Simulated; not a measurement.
# Cr2B6Ce, PBE: a self-consistent calculation at fixed positions

Program: an electronic-structure code (development build), plane waves with its own PAW datasets. The cell is strained, with displaced atoms. It was generated, and needn't be a real material.

## Input

Lengths are in Å, energies in eV and positions fractional. Keys for the starting density, mixing and convergence are left out.

```yaml
crystal:
  lattice:
    - [0.002808, -0.032986, 3.132065]
    - [3.381859, -4.202226, 1.613227]
    - [3.428089, 4.2409, -1.607289]
  atoms:
    - { symbol: Cr, position: [0.152503, 0.836171, 0.145433] }
    - { symbol: Cr, position: [0.8301, 0.145327, 0.856783] }
    - { symbol: B, position: [0.29768, 0.877266, 0.54648] }
    - { symbol: B, position: [0.680375, 0.124841, 0.47184] }
    - { symbol: B, position: [0.716247, 0.524713, 0.873512] }
    - { symbol: B, position: [0.316874, 0.44414, 0.107286] }
    - { symbol: B, position: [0.485469, 0.873103, 0.887939] }
    - { symbol: B, position: [0.497755, 0.117816, 0.13439] }
    - { symbol: Ce, position: [0.012475, 0.492107, 0.532722] }
kpoints:
  mp_grid: { grid: [6, 4, 4], shift: [0.5, 0.5, 0.0] }
magnetization:
  spin_polarized: false
scf:
  occupations: { method: fermi_dirac }
  lower_state_search: "off"
hamiltonian:
  pseudopotentials: { kind: paw }
  xc: pbe
basis:
  ecutwfc: 420
```

## Result

- Free energy: -14267.0867 eV per cell, -1585.2319 eV per atom (its zero depends on the PAW datasets)
- Energy extrapolated to zero smearing: -14266.9965 eV per cell
- Valence electrons: 58
- k-points at the start of the run: 48
- Spin: not polarised

Electrons near each atom are the smooth valence density's integral over a sphere (radii in Å: Cr 1.40, B 1.15, Ce 1.40). The spheres may overlap, only waves up to 11 Å⁻¹ are summed, and the values aren't ionic charges.

| Atom | Electrons |
|---|---|
| Cr 1 | 14.06 |
| Cr 2 | 14.16 |
| B 3 | 2.84 |
| B 4 | 2.94 |
| B 5 | 3.06 |
| B 6 | 2.91 |
| B 7 | 3.44 |
| B 8 | 3.43 |
| Ce 9 | 9.73 |

Long-wave Fourier components of the smooth valence density, as its integral over the cell times exp(-iG·r), in electrons:

| h k l | d, Å | Re | Im |
|---|---|---|---|
| 0 0 1 | 5.322 | 8.77 | 1.93 |
| 0 1 0 | 5.262 | 7.22 | 0.00 |
| 0 1 -1 | 4.204 | -0.14 | 1.62 |
| 0 1 1 | 3.405 | 20.3 | -0.15 |
| 1 1 -1 | 2.955 | 10.3 | 1.71 |
| 1 0 0 | 2.915 | 9.59 | 0.10 |
| 1 1 0 | 2.847 | 13.4 | 2.09 |
| 1 0 -1 | 2.843 | 13.5 | 0.21 |
| 0 0 2 | 2.661 | 1.34 | -1.63 |
| 0 2 0 | 2.631 | -0.76 | -0.02 |
| 0 1 -2 | 2.602 | -16.1 | -2.35 |
| 0 2 -1 | 2.581 | -16.3 | -2.68 |
| 1 1 -2 | 2.382 | -7.38 | -1.24 |
| 1 2 -1 | 2.373 | -8.24 | -1.71 |

This state isn't known to be the ground state.
